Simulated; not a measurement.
# BeBiSe2, RPBE with spin-orbit coupling: a self-consistent calculation at fixed positions

Program: an electronic-structure code (development build), plane waves with its own PAW datasets. The cell is a known structure type with other elements put in, at an estimated volume. It was generated, and needn't be a real material.

## Input

Lengths are in Å, energies in eV and positions fractional. Keys for the starting density, mixing and convergence are left out.

```yaml
crystal:
  lattice:
    - [1.997324, 3.459462, 0.0]
    - [-1.997324, 3.459462, 0.0]
    - [0.0, -2.306308, 7.096237]
  atoms:
    - { symbol: Be, position: [0.5, 0.5, 0.5] }
    - { symbol: Bi, position: [0.0, 0.0, 0.0] }
    - { symbol: Se, position: [0.2624, 0.2624, 0.7872] }
    - { symbol: Se, position: [0.7376, 0.7376, 0.2128] }
kpoints:
  mp_grid: { grid: [5, 5, 3], shift: [0.5, 0.5, 0.0] }
magnetization:
  noncollinear: true
  spin_orbit: true
scf:
  occupations: { method: fermi_dirac }
hamiltonian:
  pseudopotentials: { kind: paw_fr }
  xc: rpbe
basis:
  ecutwfc: 420
```

## Result

- Free energy: -23495.8841 eV per cell, -5873.9710 eV per atom (its zero depends on the PAW datasets)
- Energy extrapolated to zero smearing: -23495.8460 eV per cell
- Valence electrons: 49
- k-points at the start of the run: 24
- Spin: spinor wavefunctions, with every site's spin moment under 0.01 μB

Electrons near each atom are the smooth valence density's integral over a sphere (radii in Å: Be 1.31, Bi 1.40, Se 1.40). The spheres may overlap, only waves up to 11 Å⁻¹ are summed, and the values aren't ionic charges.

| Atom | Electrons |
|---|---|
| Be 1 | 1.01 |
| Bi 2 | 12.91 |
| Se 3 | 15.01 |
| Se 4 | 15.01 |

Long-wave Fourier components of the smooth valence density, as its integral over the cell times exp(-iG·r), in electrons:

| h k l | d, Å | Re | Im |
|---|---|---|---|
| 0 0 1 | 7.096 | 18.4 | 0.00 |
| 0 0 2 | 3.548 | -11.6 | 0.00 |
| 0 1 0 | 3.415 | 6.54 | 0.00 |
| 1 0 0 | 3.415 | 6.54 | 0.00 |
| 1 1 -1 | 3.415 | 6.53 | 0.00 |
| 0 1 -1 | 3.290 | -13.6 | 0.00 |
| 1 0 -1 | 3.290 | -13.6 | 0.00 |
| 1 1 0 | 3.290 | -13.6 | 0.00 |
| 0 1 1 | 2.901 | 28.2 | 0.00 |
| 1 0 1 | 2.901 | 28.2 | 0.00 |
| 1 1 -2 | 2.901 | 28.2 | 0.00 |
| 0 1 -2 | 2.685 | -0.92 | 0.00 |
| 1 0 -2 | 2.685 | -0.92 | 0.00 |
| 1 1 1 | 2.685 | -0.92 | 0.00 |

This state isn't known to be the ground state.
